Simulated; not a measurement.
# Mn4S8Te, PBE: a self-consistent calculation at fixed positions

Program: an electronic-structure code (development build), plane waves with its own PAW datasets. The cell is a crystal's, with a point defect. It was generated, and needn't be a real material.

## Input

Lengths are in Å, energies in eV and positions fractional. Keys for the starting density, mixing and convergence are left out.

```yaml
crystal:
  lattice:
    - [6.211743, -0.005255, 0.013077]
    - [-0.005255, 6.255299, 0.00442]
    - [0.013077, 0.00442, 6.242333]
  atoms:
    - { symbol: Mn, position: [0.014504, 0.00594, 0.000413] }
    - { symbol: Mn, position: [0.513417, 0.019612, 0.51292] }
    - { symbol: Mn, position: [0.516497, 0.502662, 0.991301] }
    - { symbol: Mn, position: [0.982196, 0.489574, 0.494835] }
    - { symbol: S, position: [0.4078, 0.381963, 0.375816] }
    - { symbol: S, position: [0.070381, 0.587492, 0.876892] }
    - { symbol: S, position: [0.897437, 0.114914, 0.616205] }
    - { symbol: S, position: [0.583808, 0.873473, 0.12923] }
    - { symbol: S, position: [0.642889, 0.626049, 0.588722] }
    - { symbol: S, position: [0.900481, 0.411336, 0.097917] }
    - { symbol: S, position: [0.068598, 0.900978, 0.411157] }
    - { symbol: S, position: [0.377675, 0.13494, 0.900746] }
    - { symbol: Te, position: [0.739381, 0.202838, 0.872905] }
kpoints:
  mp_grid: { grid: [3, 3, 3], shift: [0.0, 0.0, 0.5] }
magnetization:
  spin_polarized: false
scf:
  occupations: { method: fermi_dirac }
  lower_state_search: "off"
hamiltonian:
  pseudopotentials: { kind: paw }
  xc: pbe
basis:
  ecutwfc: 420
```

## Result

- Free energy: -29779.8334 eV per cell, -2290.7564 eV per atom (its zero depends on the PAW datasets)
- Energy extrapolated to zero smearing: -29779.5893 eV per cell
- Valence electrons: 124
- k-points at the start of the run: 14
- Spin: not polarised

Electrons near each atom are the smooth valence density's integral over a sphere (radii in Å: Mn 1.40, S 1.32, Te 1.40). The spheres may overlap, only waves up to 11 Å⁻¹ are summed, and the values aren't ionic charges.

| Atom | Electrons |
|---|---|
| Mn 1 | 14.51 |
| Mn 2 | 14.13 |
| Mn 3 | 14.37 |
| Mn 4 | 14.24 |
| S 5 | 5.11 |
| S 6 | 5.37 |
| S 7 | 6.09 |
| S 8 | 5.16 |
| S 9 | 5.17 |
| S 10 | 5.75 |
| S 11 | 5.27 |
| S 12 | 5.43 |
| Te 13 | 15.32 |

Long-wave Fourier components of the smooth valence density, as its integral over the cell times exp(-iG·r), in electrons:

| h k l | d, Å | Re | Im |
|---|---|---|---|
| 0 1 0 | 6.255 | 2.87 | -16.3 |
| 0 0 1 | 6.242 | 8.92 | 10.9 |
| 1 0 0 | 6.212 | 0.83 | 18.4 |
| 0 1 1 | 4.422 | 10.1 | -4.10 |
| 0 1 -1 | 4.415 | -8.12 | -10.3 |
| 1 0 1 | 4.412 | -9.81 | 4.59 |
| 1 -1 0 | 4.411 | -9.59 | -1.58 |
| 1 1 0 | 4.404 | 8.43 | 0.87 |
| 1 0 -1 | 4.394 | 7.79 | 4.33 |
| 1 -1 1 | 3.606 | 24.8 | -7.19 |
| 1 1 1 | 3.605 | 36.6 | 5.49 |
| 1 -1 -1 | 3.599 | 27.1 | 9.10 |
| 1 1 -1 | 3.592 | 42.3 | -7.98 |
| 0 2 0 | 3.128 | 37.5 | -7.86 |

This state isn't known to be the ground state.
